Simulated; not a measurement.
# Fe5Dy, r2SCAN: a self-consistent calculation at fixed positions

Program: an electronic-structure code (development build), plane waves with its own PAW datasets. The cell is strained, with displaced atoms. It was generated, and needn't be a real material.

## Input

Lengths are in Å, energies in eV and positions fractional. Keys for the starting density, mixing and convergence are left out.

```yaml
crystal:
  lattice:
    - [2.377416, 4.22034, -0.021897]
    - [-2.476465, 4.277526, 0.016317]
    - [-0.031975, -0.002695, 4.137541]
  atoms:
    - { symbol: Fe, position: [0.334974, 0.327126, 0.997537] }
    - { symbol: Fe, position: [0.643945, 0.679017, 0.997526] }
    - { symbol: Fe, position: [0.486571, 0.524337, 0.503646] }
    - { symbol: Fe, position: [0.497512, 0.983136, 0.481376] }
    - { symbol: Fe, position: [0.981061, 0.4996, 0.487796] }
    - { symbol: Dy, position: [0.984799, 0.991697, 0.01262] }
kpoints:
  mp_grid: { grid: [4, 4, 4], shift: [0.0, 0.0, 0.0] }
magnetization:
  spin_polarized: false
scf:
  occupations: { method: fermi_dirac }
  lower_state_search: standard
hamiltonian:
  pseudopotentials: { kind: paw }
  xc: r2scan
basis:
  ecutwfc: 500
```

## Result

- Free energy: -33037.9278 eV per cell, -5506.3213 eV per atom (its zero depends on the PAW datasets)
- Energy extrapolated to zero smearing: -33037.6120 eV per cell
- Valence electrons: 100
- k-points at the start of the run: 36
- Spin: not polarised

Electrons near each atom are the smooth valence density's integral over a sphere (radii in Å: Fe 1.40, Dy 1.40). The spheres may overlap, only waves up to 11 Å⁻¹ are summed, and the values aren't ionic charges.

| Atom | Electrons |
|---|---|
| Fe 1 | 15.85 |
| Fe 2 | 15.99 |
| Fe 3 | 16.02 |
| Fe 4 | 16.04 |
| Fe 5 | 15.99 |
| Dy 6 | 17.94 |

Long-wave Fourier components of the smooth valence density, as its integral over the cell times exp(-iG·r), in electrons:

| h k l | d, Å | Re | Im |
|---|---|---|---|
| 0 1 0 | 4.257 | -9.90 | 4.49 |
| 1 1 0 | 4.248 | -10.9 | -2.51 |
| 1 0 0 | 4.172 | -13.1 | 0.73 |
| 0 0 1 | 4.137 | 2.08 | -3.07 |
| 0 1 1 | 2.986 | 13.8 | -3.95 |
| 1 1 -1 | 2.966 | 12.5 | 3.57 |
| 1 1 1 | 2.962 | 12.3 | 6.17 |
| 1 0 -1 | 2.959 | 10.7 | 1.09 |
| 0 1 -1 | 2.948 | 13.4 | -0.22 |
| 1 0 1 | 2.917 | 11.0 | -0.86 |
| 1 2 0 | 2.471 | 21.0 | 3.86 |
| 1 -1 0 | 2.426 | 20.0 | 4.21 |
| 2 1 0 | 2.421 | 20.0 | 3.62 |
| 0 2 0 | 2.128 | 24.5 | 0.63 |

This state isn't known to be the ground state.
